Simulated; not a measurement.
# Nb, PBE: a self-consistent calculation at fixed positions

Program: an electronic-structure code (development build), plane waves with its own PAW datasets. The cell is a known structure type with other elements put in, at an estimated volume. It was generated, and needn't be a real material.

## Input

Lengths are in Å, energies in eV and positions fractional. Keys for the starting density, mixing and convergence are left out.

```yaml
crystal:
  lattice:
    - [-1.624218, 1.624218, 1.624218]
    - [1.624218, -1.624218, 1.624218]
    - [1.624218, 1.624218, -1.624218]
  atoms:
    - { symbol: Nb, position: [0.0, 0.0, 0.0] }
kpoints:
  mp_grid: { grid: [8, 8, 8], shift: [0.5, 0.5, 0.5] }
magnetization:
  spin_polarized: false
scf:
  occupations: { method: methfessel_paxton, width: 0.1035 }
  lower_state_search: "off"
hamiltonian:
  pseudopotentials: { kind: paw }
  xc: pbe
basis:
  ecutwfc: 420
```

## Result

- Free energy: -4552.2265 eV per cell, -4552.2265 eV per atom (its zero depends on the PAW datasets)
- Energy extrapolated to zero smearing: -4552.2268 eV per cell
- Valence electrons: 13
- k-points at the start of the run: 26
- Spin: not polarised

Electrons near each atom are the smooth valence density's integral over a sphere (radii in Å: Nb 1.40). The spheres may overlap, only waves up to 11 Å⁻¹ are summed, and the values aren't ionic charges.

| Atom | Electrons |
|---|---|
| Nb 1 | 11.63 |

Long-wave Fourier components of the smooth valence density, as its integral over the cell times exp(-iG·r), in electrons:

| h k l | d, Å | Re | Im |
|---|---|---|---|
| 0 0 1 | 2.297 | 4.73 | 0.00 |
| 0 1 0 | 2.297 | 4.73 | 0.00 |
| 0 1 -1 | 2.297 | 4.73 | 0.00 |
| 1 0 0 | 2.297 | 4.73 | 0.00 |
| 1 0 -1 | 2.297 | 4.73 | 0.00 |
| 1 -1 0 | 2.297 | 4.73 | 0.00 |
| 1 1 -1 | 1.624 | 2.27 | 0.00 |
| 1 -1 1 | 1.624 | 2.27 | 0.00 |
| 1 -1 -1 | 1.624 | 2.27 | 0.00 |
| 0 1 1 | 1.326 | 1.11 | 0.00 |
| 0 1 -2 | 1.326 | 1.11 | 0.00 |
| 0 2 -1 | 1.326 | 1.11 | 0.00 |
| 1 0 1 | 1.326 | 1.11 | 0.00 |
| 1 0 -2 | 1.326 | 1.11 | 0.00 |

This state isn't known to be the ground state.
